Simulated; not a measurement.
# PPr, a composed functional: a self-consistent calculation at fixed positions

Program: an electronic-structure code (development build), plane waves with its own PAW datasets. The cell is a known structure type with other elements put in, at an estimated volume. It was generated, and needn't be a real material.

## Input

Lengths are in Å, energies in eV and positions fractional. Keys for the starting density, mixing and convergence are left out.

```yaml
crystal:
  lattice:
    - [0.0, 2.99787, 2.99787]
    - [2.99787, 0.0, 2.99787]
    - [2.99787, 2.99787, 0.0]
  atoms:
    - { symbol: P, position: [0.5, 0.5, 0.5] }
    - { symbol: Pr, position: [0.0, 0.0, 0.0] }
kpoints:
  mp_grid: { grid: [3, 3, 3], shift: [0, 0, 0] }
magnetization:
  spin_polarized: false
scf:
  occupations: { method: fermi_dirac }
hamiltonian:
  pseudopotentials: { kind: paw }
  xc:
    exchange: pbe
    correlation: pbe
    exx: { coeff: 0.3, omega: 0.302 }
basis:
  ecutwfc: 420
```

## Result

The hybrid ran on the mesh above. Its free energy and density were then corrected to a 5×5×5 mesh, by adding the change that a PBE run showed between the two meshes.

- Free energy: -7696.3801 eV per cell, -3848.1901 eV per atom (its zero depends on the PAW datasets)
- Valence electrons: 18
- k-points at the start of the run: 4
- Spin: not polarised

Electrons near each atom are the smooth valence density's integral over a sphere (radii in Å: P 1.39, Pr 1.40). The spheres may overlap, only waves up to 11 Å⁻¹ are summed, and the values aren't ionic charges.

| Atom | Electrons |
|---|---|
| P 1 | 4.59 |
| Pr 2 | 10.28 |

Long-wave Fourier components of the smooth valence density, as its integral over the cell times exp(-iG·r), in electrons:

| h k l | d, Å | Re | Im |
|---|---|---|---|
| 0 0 1 | 3.462 | 4.18 | 0.00 |
| 0 1 0 | 3.462 | 4.18 | 0.00 |
| 1 0 0 | 3.462 | 4.18 | 0.00 |
| 1 1 1 | 3.462 | 4.18 | 0.00 |
| 0 1 1 | 2.998 | 7.40 | 0.00 |
| 1 0 1 | 2.998 | 7.40 | 0.00 |
| 1 1 0 | 2.998 | 7.40 | 0.00 |
| 1 2 1 | 2.120 | 3.31 | 0.00 |
| 2 1 1 | 2.120 | 3.31 | 0.00 |
| 0 1 -1 | 2.120 | 3.31 | 0.00 |
| 1 0 -1 | 2.120 | 3.31 | 0.00 |
| 1 1 2 | 2.120 | 3.31 | 0.00 |
| 1 -1 0 | 2.120 | 3.31 | 0.00 |
| 0 1 2 | 1.808 | 1.74 | 0.00 |

A later search on this cell and these settings reached a lower state, so the state above isn't the ground state.
